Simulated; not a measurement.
# Mn2C4, a composed functional +U: a self-consistent calculation at fixed positions

Program: an electronic-structure code (development build), plane waves with its own PAW datasets. The cell is a slab in vacuum. It was generated, and needn't be a real material.

## Input

Lengths are in Å, energies in eV and positions fractional. Keys for the starting density, mixing and convergence are left out.

```yaml
crystal:
  lattice:
    - [3.061681, 0.0, 0.0]
    - [-0.006077, 3.020735, 0.0]
    - [0.0, 0.0, 21.193805]
  atoms:
    - { symbol: Mn, position: [0.012344, 0.911768, 0.019814], spin: 4.5 }
    - { symbol: Mn, position: [0.010886, 0.421403, 0.141759], spin: 4.5 }
    - { symbol: C, position: [0.508552, 0.905072, 0.106195], spin: 0.0 }
    - { symbol: C, position: [0.506556, 0.393807, 0.22534], spin: 0.0 }
    - { symbol: C, position: [0.495377, 0.401118, 0.060581], spin: 0.0 }
    - { symbol: C, position: [0.484539, 0.905117, 0.183804], spin: 0.0 }
kpoints:
  mp_grid: { grid: [6, 6, 1], shift: [0.0, 0.0, 0.0] }
magnetization:
  spin_polarized: true
scf:
  occupations: { method: fermi_dirac }
hamiltonian:
  pseudopotentials: { kind: paw }
  xc: { exchange: r2scan, correlation: pbe }
  hubbard:
    projectors: all-electron-ortho-atomic
    sites: [{ species: Mn, l: d, u_eff: 2.59 }]
basis:
  ecutwfc: 500
```

## Result

- Free energy: -8802.2335 eV per cell, -1467.0389 eV per atom (its zero depends on the PAW datasets)
- Energy extrapolated to zero smearing: -8802.1994 eV per cell
- Valence electrons: 46
- k-points at the start of the run: 20
- Spin: collinear
- Total spin moment of the cell: about 9.1 μB

Electrons near each atom are the smooth valence density's integral over a sphere (radii in Å: Mn 1.40, C 1.06). The spheres may overlap, only waves up to 11 Å⁻¹ are summed, and the values aren't ionic charges. The spin moments are the program's own, from other spheres that don't overlap.

| Atom | Electrons | Spin moment, μB |
|---|---|---|
| Mn 1 | 14.09 | 4.17 |
| Mn 2 | 14.71 | 3.90 |
| C 3 | 4.02 | -0.01 |
| C 4 | 3.48 | 0.01 |
| C 5 | 3.84 | 0.00 |
| C 6 | 3.90 | -0.03 |

Long-wave Fourier components of the smooth valence density, as its integral over the cell times exp(-iG·r), in electrons:

| h k l | d, Å | Re | Im |
|---|---|---|---|
| 0 0 1 | 21.194 | 33.0 | -24.9 |
| 0 0 2 | 10.597 | 8.37 | -27.9 |
| 0 0 3 | 7.065 | -4.37 | -13.5 |
| 0 0 4 | 5.298 | -0.80 | -0.74 |
| 0 0 5 | 4.239 | 7.38 | 1.53 |
| 0 0 6 | 3.532 | 11.9 | -2.26 |
| 1 0 0 | 3.062 | 11.7 | -1.60 |
| 1 0 1 | 3.030 | 10.9 | -4.16 |
| 1 0 -1 | 3.030 | 12.3 | 1.57 |
| 0 0 7 | 3.028 | 12.5 | -7.49 |
| 0 1 0 | 3.021 | -0.41 | 0.23 |
| 0 1 1 | 2.990 | 0.00 | 7.88 |
| 0 1 -1 | 2.990 | 6.15 | -3.31 |
| 1 0 2 | 2.941 | 8.10 | -7.20 |

This state isn't known to be the ground state.
